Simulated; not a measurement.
# Cu2As8Na4, r2SCAN: a self-consistent calculation at fixed positions

Program: an electronic-structure code (development build), plane waves with its own PAW datasets. The cell is a known structure type with other elements put in, at an estimated volume. It was generated, and needn't be a real material.

## Input

Lengths are in Å, energies in eV and positions fractional. Keys for the starting density, mixing and convergence are left out.

```yaml
crystal:
  lattice:
    - [3.70799, 0.0, 0.0]
    - [0.0, 10.634792, 0.0]
    - [-0.27672, 0.0, 6.36351]
  atoms:
    - { symbol: Cu, position: [0.0, 0.0, 0.0] }
    - { symbol: Cu, position: [0.0, 0.5, 0.5] }
    - { symbol: As, position: [0.5671, 0.45, 0.268] }
    - { symbol: As, position: [0.4329, 0.95, 0.232] }
    - { symbol: As, position: [0.4329, 0.55, 0.732] }
    - { symbol: As, position: [0.5671, 0.05, 0.768] }
    - { symbol: Na, position: [0.5137, 0.1825, 0.423] }
    - { symbol: Na, position: [0.4863, 0.6825, 0.077] }
    - { symbol: Na, position: [0.4863, 0.8175, 0.577] }
    - { symbol: Na, position: [0.5137, 0.3175, 0.923] }
    - { symbol: As, position: [0.0073, 0.1881, 0.1283] }
    - { symbol: As, position: [0.9927, 0.6881, 0.3717] }
    - { symbol: As, position: [0.9927, 0.8119, 0.8717] }
    - { symbol: As, position: [0.0073, 0.3119, 0.6283] }
kpoints:
  mp_grid: { grid: [5, 2, 3], shift: [0.5, 0.5, 0.0] }
magnetization:
  spin_polarized: false
scf:
  occupations: { method: cold, width: 0.0302 }
  lower_state_search: "off"
hamiltonian:
  pseudopotentials: { kind: paw }
  xc: r2scan
basis:
  ecutwfc: 500
```

## Result

- Free energy: -58126.7321 eV per cell, -4151.9094 eV per atom (its zero depends on the PAW datasets)
- Energy extrapolated to zero smearing: -58126.7320 eV per cell
- Valence electrons: 194
- k-points at the start of the run: 8
- Spin: not polarised

Electrons near each atom are the smooth valence density's integral over a sphere (radii in Å: Cu 1.40, As 1.40, Na 1.40). The spheres may overlap, only waves up to 11 Å⁻¹ are summed, and the values aren't ionic charges.

| Atom | Electrons |
|---|---|
| Cu 1 | 19.59 |
| Cu 2 | 19.59 |
| As 3 | 14.02 |
| As 4 | 14.02 |
| As 5 | 14.02 |
| As 6 | 14.02 |
| Na 7 | 8.71 |
| Na 8 | 8.71 |
| Na 9 | 8.71 |
| Na 10 | 8.71 |
| As 11 | 14.14 |
| As 12 | 14.14 |
| As 13 | 14.14 |
| As 14 | 14.14 |

Long-wave Fourier components of the smooth valence density, as its integral over the cell times exp(-iG·r), in electrons:

| h k l | d, Å | Re | Im |
|---|---|---|---|
| 0 1 1 | 5.461 | 42.3 | 0.00 |
| 0 1 -1 | 5.461 | 42.3 | 0.00 |
| 0 2 0 | 5.317 | 18.3 | 0.00 |
| 0 2 1 | 4.080 | -6.82 | 0.00 |
| 0 2 -1 | 4.080 | 6.82 | 0.00 |
| 1 0 0 | 3.704 | 6.79 | 0.00 |
| 1 1 0 | 3.498 | 5.87 | 0.00 |
| 1 -1 0 | 3.498 | -5.87 | 0.00 |
| 0 0 2 | 3.182 | 2.99 | 0.00 |
| 1 1 -1 | 3.120 | 62.2 | 0.00 |
| 1 -1 -1 | 3.120 | 62.2 | 0.00 |
| 0 3 1 | 3.097 | 28.8 | 0.00 |
| 0 3 -1 | 3.097 | 28.8 | 0.00 |
| 0 1 2 | 3.048 | -14.6 | 0.00 |

This state isn't known to be the ground state.
